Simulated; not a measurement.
# O6Ti2Co2, LDA: a self-consistent calculation at fixed positions

Program: an electronic-structure code (development build), plane waves with its own PAW datasets. The cell is a slab in vacuum. It was generated, and needn't be a real material.

## Input

Lengths are in Å, energies in eV and positions fractional. Keys for the starting density, mixing and convergence are left out.

```yaml
crystal:
  lattice:
    - [5.574472, 0.0, 0.0]
    - [-2.353725, 4.488497, 0.0]
    - [0.0, 0.0, 20.74126985]
  atoms:
    - { symbol: O, position: [0.673916, 0.432442, 0.42540163] }
    - { symbol: O, position: [0.788884, 0.073917, 0.51048221] }
    - { symbol: O, position: [0.883833, 0.518797, 0.59018903] }
    - { symbol: O, position: [0.54123, 0.238635, 0.54272546] }
    - { symbol: O, position: [0.441888, 0.603372, 0.45578975] }
    - { symbol: O, position: [0.600291, 0.787719, 0.58557028] }
    - { symbol: Ti, position: [0.524147, 0.051699, 0.45127331] }
    - { symbol: Ti, position: [0.700152, 0.626112, 0.51398924] }
    - { symbol: Co, position: [0.066408, 0.327757, 0.40981097] }
    - { symbol: Co, position: [0.157404, 0.361951, 0.55570529] }
kpoints:
  mp_grid: { grid: [4, 4, 1], shift: [0.5, 0.0, 0.0] }
magnetization:
  spin_polarized: false
scf:
  occupations: { method: fermi_dirac, width: 0.0634 }
  lower_state_search: "off"
hamiltonian:
  pseudopotentials: { kind: paw }
  xc: lda
efield:
  axis: 3
  dipole_correction: true
basis:
  ecutwfc: 420
```

## Result

- Free energy: -18344.8924 eV per cell, -1834.4892 eV per atom (its zero depends on the PAW datasets)
- Energy extrapolated to zero smearing: -18344.7301 eV per cell
- Valence electrons: 94
- k-points at the start of the run: 8
- Spin: not polarised

Electrons near each atom are the smooth valence density's integral over a sphere (radii in Å: O 0.95, Ti 1.40, Co 1.39). The spheres may overlap, only waves up to 11 Å⁻¹ are summed, and the values aren't ionic charges.

| Atom | Electrons |
|---|---|
| O 1 | 5.63 |
| O 2 | 5.58 |
| O 3 | 5.33 |
| O 4 | 5.54 |
| O 5 | 5.65 |
| O 6 | 5.39 |
| Ti 7 | 11.68 |
| Ti 8 | 12.22 |
| Co 9 | 16.01 |
| Co 10 | 15.98 |

Long-wave Fourier components of the smooth valence density, as the integral over the cell of the density times exp(-iG·r), in electrons:

| h k l | d, Å | Re | Im |
|---|---|---|---|
| 0 0 1 | 20.741 | -86.0 | -1.78 |
| 0 0 2 | 10.371 | 64.4 | 2.34 |
| 0 0 3 | 6.914 | -35.7 | -1.00 |
| 0 0 4 | 5.185 | 7.42 | -2.08 |
| 1 0 0 | 4.937 | -2.43 | 8.48 |
| 1 0 1 | 4.803 | 1.96 | -9.28 |
| 1 0 -1 | 4.803 | 5.80 | -7.52 |
| 1 -1 0 | 4.529 | 0.94 | 23.1 |
| 0 1 0 | 4.489 | -22.1 | -21.2 |
| 1 0 2 | 4.458 | -4.91 | 8.65 |
| 1 0 -2 | 4.458 | -10.2 | 7.81 |
| 1 -1 1 | 4.425 | 0.94 | -17.5 |
| 1 -1 -1 | 4.425 | -3.79 | -23.5 |
| 0 1 1 | 4.387 | 13.3 | 17.8 |

This state isn't known to be the ground state. Spin polarisation was switched off, and a magnetic state may lie much lower.
